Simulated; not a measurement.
# LiAs, r2SCAN: a self-consistent calculation at fixed positions

Program: an electronic-structure code (development build), plane waves with its own PAW datasets. The cell is a known structure type with other elements put in, at an estimated volume. It was generated, and needn't be a real material.

## Input

Lengths are in Å, energies in eV and positions fractional. Keys for the starting density, mixing and convergence are left out.

```yaml
crystal:
  lattice:
    - [0.0, 2.621173, 2.621173]
    - [2.621173, 0.0, 2.621173]
    - [2.621173, 2.621173, 0.0]
  atoms:
    - { symbol: Li, position: [0.5, 0.5, 0.5] }
    - { symbol: As, position: [0.0, 0.0, 0.0] }
kpoints:
  mp_grid: { grid: [6, 6, 6], shift: [0.0, 0.0, 0.0] }
magnetization:
  spin_polarized: false
scf:
  occupations: { method: fermi_dirac, width: 0.0158 }
  lower_state_search: "off"
hamiltonian:
  pseudopotentials: { kind: paw }
  xc: r2scan
basis:
  ecutwfc: 500
```

## Result

- Free energy: -5069.6143 eV per cell, -2534.8072 eV per atom (its zero depends on the PAW datasets)
- Energy extrapolated to zero smearing: -5069.6137 eV per cell
- Valence electrons: 18
- k-points at the start of the run: 16
- Spin: not polarised

Electrons near each atom are the smooth valence density's integral over a sphere (radii in Å: Li 1.40, As 1.40). The spheres may overlap, only waves up to 11 Å⁻¹ are summed, and the values aren't ionic charges.

| Atom | Electrons |
|---|---|
| Li 1 | 2.92 |
| As 2 | 13.82 |

Long-wave Fourier components of the smooth valence density, as the integral over the cell of the density times exp(-iG·r), in electrons:

| h k l | d, Å | Re | Im |
|---|---|---|---|
| 0 0 1 | 3.027 | 8.21 | 0.00 |
| 0 1 0 | 3.027 | 8.21 | 0.00 |
| 1 0 0 | 3.027 | 8.21 | 0.00 |
| 1 1 1 | 3.027 | 8.21 | 0.00 |
| 0 1 1 | 2.621 | 10.7 | 0.00 |
| 1 0 1 | 2.621 | 10.7 | 0.00 |
| 1 1 0 | 2.621 | 10.7 | 0.00 |
| 0 1 -1 | 1.853 | 8.01 | 0.00 |
| 1 0 -1 | 1.853 | 8.01 | 0.00 |
| 1 1 2 | 1.853 | 8.01 | 0.00 |
| 1 -1 0 | 1.853 | 8.01 | 0.00 |
| 1 2 1 | 1.853 | 8.01 | 0.00 |
| 2 1 1 | 1.853 | 8.01 | 0.00 |
| 0 1 2 | 1.581 | 4.18 | 0.00 |

This state isn't known to be the ground state.
